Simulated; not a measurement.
# Se8Hg4, r2SCAN: a self-consistent calculation at fixed positions

Program: an electronic-structure code (development build), plane waves with its own PAW datasets. The cell is a known structure type with other elements put in, at an estimated volume, with no exact symmetry. It was generated, and needn't be a real material.

## Input

Lengths are in Å, energies in eV and positions fractional. Keys for the starting density, mixing and convergence are left out.

```yaml
crystal:
  lattice:
    - [8.37175846, -0.13485424, -0.00427538]
    - [-0.06742712, 4.23495833, 0.06521979]
    - [-0.00430667, 0.13140043, 8.34371614]
  atoms:
    - { symbol: Se, position: [0.114298, 0.181158, 0.495488] }
    - { symbol: Se, position: [0.380044, 0.672232, 0.49573] }
    - { symbol: Se, position: [0.878671, 0.812305, 0.504076] }
    - { symbol: Se, position: [0.615117, 0.321343, 0.495523] }
    - { symbol: Hg, position: [0.117262, 0.717154, 0.777567] }
    - { symbol: Hg, position: [0.372818, 0.228224, 0.223972] }
    - { symbol: Hg, position: [0.873037, 0.289449, 0.216683] }
    - { symbol: Hg, position: [0.627433, 0.779617, 0.776722] }
    - { symbol: Se, position: [0.118776, 0.74147, 0.136227] }
    - { symbol: Se, position: [0.376071, 0.239887, 0.870079] }
    - { symbol: Se, position: [0.877998, 0.259759, 0.863632] }
    - { symbol: Se, position: [0.614245, 0.760799, 0.136575] }
kpoints:
  mp_grid: { grid: [2, 4, 2], shift: [0.5, 0.5, 0.0] }
magnetization:
  spin_polarized: false
scf:
  occupations: { method: fermi_dirac }
  lower_state_search: "off"
hamiltonian:
  pseudopotentials: { kind: paw }
  xc: r2scan
basis:
  ecutwfc: 500
```

## Result

- Free energy: -99132.1046 eV per cell, -8261.0087 eV per atom (its zero depends on the PAW datasets)
- Energy extrapolated to zero smearing: -99131.9028 eV per cell
- Valence electrons: 208
- k-points at the start of the run: 8
- Spin: not polarised

Electrons near each atom are the smooth valence density's integral over a sphere (radii in Å: Se 1.40, Hg 1.40). The spheres may overlap, only waves up to 11 Å⁻¹ are summed, and the values aren't ionic charges.

| Atom | Electrons |
|---|---|
| Se 1 | 14.84 |
| Se 2 | 14.82 |
| Se 3 | 14.84 |
| Se 4 | 14.82 |
| Hg 5 | 18.40 |
| Hg 6 | 18.41 |
| Hg 7 | 18.40 |
| Hg 8 | 18.40 |
| Se 9 | 14.77 |
| Se 10 | 14.73 |
| Se 11 | 14.78 |
| Se 12 | 14.74 |

Long-wave Fourier components of the smooth valence density, as its integral over the cell times exp(-iG·r), in electrons:

| h k l | d, Å | Re | Im |
|---|---|---|---|
| 1 0 0 | 8.369 | 0.66 | 0.54 |
| 0 0 1 | 8.341 | -6.95 | -1.16 |
| 1 0 -1 | 5.908 | 2.22 | -2.07 |
| 1 0 1 | 5.907 | -1.44 | 1.85 |
| 0 1 0 | 4.232 | -3.11 | 0.01 |
| 2 0 0 | 4.184 | 8.35 | 0.39 |
| 0 0 2 | 4.170 | -12.8 | 0.68 |
| 1 -1 0 | 3.826 | 6.47 | -0.52 |
| 0 1 1 | 3.822 | -19.4 | 0.62 |
| 2 0 -1 | 3.740 | -22.1 | 0.66 |
| 2 0 1 | 3.740 | 17.4 | 0.84 |
| 1 0 -2 | 3.733 | -2.46 | 0.36 |
| 1 0 2 | 3.732 | 0.64 | -2.08 |
| 1 1 0 | 3.729 | 4.00 | 0.82 |

This state isn't known to be the ground state.
